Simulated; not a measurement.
# Li4Zn2Sn2Se8, a composed functional: a self-consistent calculation at fixed positions

Program: an electronic-structure code (development build), plane waves with its own PAW datasets. The cell is a slab in vacuum. It was generated, and needn't be a real material.

## Input

Lengths are in Å, energies in eV and positions fractional. Keys for the starting density, mixing and convergence are left out.

```yaml
crystal:
  lattice:
    - [6.824424, 0.0, 0.0]
    - [0.368051, -8.368483, 0.0]
    - [0.0, 0.0, 19.912715]
  atoms:
    - { symbol: Li, position: [0.359635, 0.352006, 0.248468] }
    - { symbol: Li, position: [0.850448, 0.869197, 0.136583] }
    - { symbol: Li, position: [0.324774, 0.080225, 0.070632] }
    - { symbol: Li, position: [0.859572, 0.60583, 0.309456] }
    - { symbol: Zn, position: [0.348518, 0.622311, 0.072736] }
    - { symbol: Zn, position: [0.817538, 0.08815, 0.309693] }
    - { symbol: Sn, position: [0.819474, 0.348872, 0.123705] }
    - { symbol: Sn, position: [0.368065, 0.82388, 0.260156] }
    - { symbol: Se, position: [0.478284, 0.391845, 0.119511] }
    - { symbol: Se, position: [0.957754, 0.867886, 0.259551] }
    - { symbol: Se, position: [0.432402, 0.609406, 0.306627] }
    - { symbol: Se, position: [0.959352, 0.124958, 0.06324] }
    - { symbol: Se, position: [0.42596, 0.856064, 0.1222] }
    - { symbol: Se, position: [0.965964, 0.366773, 0.242428] }
    - { symbol: Se, position: [0.981231, 0.606941, 0.056252] }
    - { symbol: Se, position: [0.478635, 0.119184, 0.322695] }
kpoints:
  mp_grid: { grid: [3, 2, 1], shift: [0.0, 0.0, 0.0] }
magnetization:
  spin_polarized: false
scf:
  occupations: { method: fermi_dirac, width: 0.0874 }
  lower_state_search: "off"
hamiltonian:
  pseudopotentials: { kind: paw }
  xc: { exchange: { rpbe: 0.22, rpw86: 0.78 }, correlation: pbe }
basis:
  ecutwfc: 420
```

## Result

- Free energy: -63618.9585 eV per cell, -3976.1849 eV per atom (its zero depends on the PAW datasets)
- Energy extrapolated to zero smearing: -63618.9440 eV per cell
- Valence electrons: 192
- k-points at the start of the run: 4
- Spin: not polarised

Electrons near each atom are the smooth valence density's integral over a sphere (radii in Å: Li 1.40, Zn 1.40, Sn 1.40, Se 1.40). The spheres may overlap, only waves up to 11 Å⁻¹ are summed, and the values aren't ionic charges.

| Atom | Electrons |
|---|---|
| Li 1 | 2.67 |
| Li 2 | 2.51 |
| Li 3 | 2.77 |
| Li 4 | 2.56 |
| Zn 5 | 11.37 |
| Zn 6 | 11.23 |
| Sn 7 | 12.39 |
| Sn 8 | 12.51 |
| Se 9 | 15.23 |
| Se 10 | 15.09 |
| Se 11 | 15.48 |
| Se 12 | 15.08 |
| Se 13 | 15.10 |
| Se 14 | 15.01 |
| Se 15 | 14.89 |
| Se 16 | 14.94 |

Long-wave Fourier components of the smooth valence density, as the integral over the cell of the density times exp(-iG·r), in electrons:

| h k l | d, Å | Re | Im |
|---|---|---|---|
| 0 0 1 | 19.913 | 58.6 | -143 |
| 0 0 2 | 9.956 | -45.2 | -45.0 |
| 0 1 0 | 8.368 | -3.86 | 3.36 |
| 0 1 1 | 7.715 | -14.5 | -1.08 |
| 0 1 -1 | 7.715 | -20.2 | 3.39 |
| 1 0 0 | 6.818 | -2.58 | -1.25 |
| 0 0 3 | 6.638 | 27.8 | -12.8 |
| 1 0 1 | 6.450 | 14.3 | 5.51 |
| 1 0 -1 | 6.450 | 14.1 | -10.9 |
| 0 1 2 | 6.406 | -13.9 | 17.4 |
| 0 1 -2 | 6.406 | -11.6 | -24.5 |
| 1 0 2 | 5.625 | 8.11 | -11.7 |
| 1 0 -2 | 5.625 | 12.7 | 6.87 |
| 1 1 0 | 5.403 | 31.8 | -8.42 |

This state isn't known to be the ground state.
